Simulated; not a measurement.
# BiSe4Cu2Hg, PBEsol +U: a self-consistent calculation at fixed positions

Program: an electronic-structure code (development build), plane waves with its own PAW datasets. The cell is a known structure type with other elements put in, then strained and with its atoms displaced. It was generated, and needn't be a real material.

## Input

Lengths are in Å, energies in eV and positions fractional. Keys for the starting density, mixing and convergence are left out.

```yaml
crystal:
  lattice:
    - [0.034308, 5.818414, -0.096756]
    - [5.808602, 0.034308, -0.019891]
    - [2.940937, 3.021128, -5.612417]
  atoms:
    - { symbol: Bi, position: [0.508305, 0.517324, 0.989539] }
    - { symbol: Se, position: [0.415393, 0.395768, 0.696555] }
    - { symbol: Se, position: [0.564227, 0.095007, 0.306451] }
    - { symbol: Se, position: [0.892202, 0.83023, 0.733629] }
    - { symbol: Se, position: [0.160894, 0.587756, 0.245768] }
    - { symbol: Cu, position: [0.777325, 0.255571, 0.491213] }
    - { symbol: Cu, position: [0.234603, 0.769395, 0.474219] }
    - { symbol: Hg, position: [0.997966, 0.991774, 0.014013] }
kpoints:
  mp_grid: { grid: [4, 4, 3], shift: [0.0, 0.5, 0.0] }
magnetization:
  spin_polarized: true
scf:
  occupations: { method: fermi_dirac }
hamiltonian:
  pseudopotentials: { kind: paw }
  xc: pbesol
  hubbard:
    projectors: all-electron-ortho-atomic
    sites: [{ species: Cu, l: d, u_eff: 1.51 }]
    double_counting: amf
basis:
  ecutwfc: 420
```

## Result

- Free energy: -60781.8721 eV per cell, -7597.7340 eV per atom (its zero depends on the PAW datasets)
- Energy extrapolated to zero smearing: -60781.8282 eV per cell
- Valence electrons: 137
- k-points at the start of the run: 24
- Spin: collinear, with every site's spin moment under 0.01 μB

Electrons near each atom are the smooth valence density's integral over a sphere (radii in Å: Bi 1.40, Se 1.40, Cu 1.40, Hg 1.40). The spheres may overlap, only waves up to 11 Å⁻¹ are summed, and the values aren't ionic charges.

| Atom | Electrons |
|---|---|
| Bi 1 | 13.34 |
| Se 2 | 15.06 |
| Se 3 | 15.17 |
| Se 4 | 15.44 |
| Se 5 | 15.49 |
| Cu 6 | 18.55 |
| Cu 7 | 18.94 |
| Hg 8 | 18.55 |

Long-wave Fourier components of the smooth valence density, as its integral over the cell times exp(-iG·r), in electrons:

| h k l | d, Å | Re | Im |
|---|---|---|---|
| 0 0 1 | 5.552 | -16.1 | -4.42 |
| 1 0 1 | 5.224 | -2.43 | 1.39 |
| 0 1 1 | 5.161 | 0.04 | 1.61 |
| 0 1 0 | 5.133 | 2.09 | 5.09 |
| 1 0 0 | 5.082 | 3.24 | -3.94 |
| 1 1 1 | 4.134 | -6.59 | -0.75 |
| 1 -1 0 | 4.086 | -6.08 | -4.57 |
| 1 1 2 | 3.362 | 58.8 | -43.9 |
| 1 -1 1 | 3.321 | 58.8 | 48.1 |
| 1 1 0 | 3.271 | 47.6 | 39.1 |
| 1 -1 -1 | 3.261 | 41.8 | -41.7 |
| 1 0 2 | 3.171 | 6.99 | -0.59 |
| 0 1 2 | 3.131 | 9.10 | 3.53 |
| 0 1 -1 | 3.112 | 4.16 | 9.43 |

This state isn't known to be the ground state.
